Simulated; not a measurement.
# O2La2Si2, PBE: a self-consistent calculation at fixed positions

Program: an electronic-structure code (development build), plane waves with its own PAW datasets. The cell is a known structure type with other elements put in, at an estimated volume. It was generated, and needn't be a real material.

## Input

Lengths are in Å, energies in eV and positions fractional. Keys for the starting density, mixing and convergence are left out.

```yaml
crystal:
  lattice:
    - [4.061185, 0.0, 0.0]
    - [0.0, 4.054089, 0.0]
    - [1.62678, 0.0, 6.750733]
  atoms:
    - { symbol: O, position: [0.937, 0.25, 0.227] }
    - { symbol: O, position: [0.063, 0.75, 0.773] }
    - { symbol: La, position: [0.491, 0.25, 0.829] }
    - { symbol: La, position: [0.509, 0.75, 0.171] }
    - { symbol: Si, position: [0.668, 0.25, 0.386] }
    - { symbol: Si, position: [0.332, 0.75, 0.614] }
kpoints:
  mp_grid: { grid: [5, 5, 3], shift: [0.0, 0.5, 0.0] }
magnetization:
  spin_polarized: false
scf:
  occupations: { method: fermi_dirac }
  lower_state_search: "off"
hamiltonian:
  pseudopotentials: { kind: paw }
  xc: pbe
basis:
  ecutwfc: 420
```

## Result

- Free energy: -14901.9174 eV per cell, -2483.6529 eV per atom (its zero depends on the PAW datasets)
- Energy extrapolated to zero smearing: -14901.8472 eV per cell
- Valence electrons: 42
- k-points at the start of the run: 24
- Spin: not polarised

Electrons near each atom are the smooth valence density's integral over a sphere (radii in Å: O 0.95, La 1.40, Si 1.40). The spheres may overlap, only waves up to 11 Å⁻¹ are summed, and the values aren't ionic charges.

| Atom | Electrons |
|---|---|
| O 1 | 5.98 |
| O 2 | 5.98 |
| La 3 | 8.51 |
| La 4 | 8.51 |
| Si 5 | 5.91 |
| Si 6 | 5.91 |

Long-wave Fourier components of the smooth valence density, as its integral over the cell times exp(-iG·r), in electrons:

| h k l | d, Å | Re | Im |
|---|---|---|---|
| 0 0 1 | 6.751 | 5.12 | 0.00 |
| 1 0 0 | 3.948 | -4.75 | 0.00 |
| 1 0 1 | 3.820 | 3.68 | 0.00 |
| 0 1 1 | 3.475 | -2.91 | 0.00 |
| 0 1 -1 | 3.475 | 2.91 | 0.00 |
| 0 0 2 | 3.375 | -13.9 | 0.00 |
| 1 0 -1 | 3.106 | -7.21 | 0.00 |
| 1 0 2 | 2.926 | -3.91 | 0.00 |
| 1 1 0 | 2.829 | 4.43 | 0.00 |
| 1 -1 0 | 2.829 | -4.43 | 0.00 |
| 1 1 1 | 2.780 | -14.2 | 0.00 |
| 1 -1 1 | 2.780 | 14.2 | 0.00 |
| 0 1 2 | 2.594 | 3.89 | 0.00 |
| 0 1 -2 | 2.594 | -3.89 | 0.00 |

This state isn't known to be the ground state.
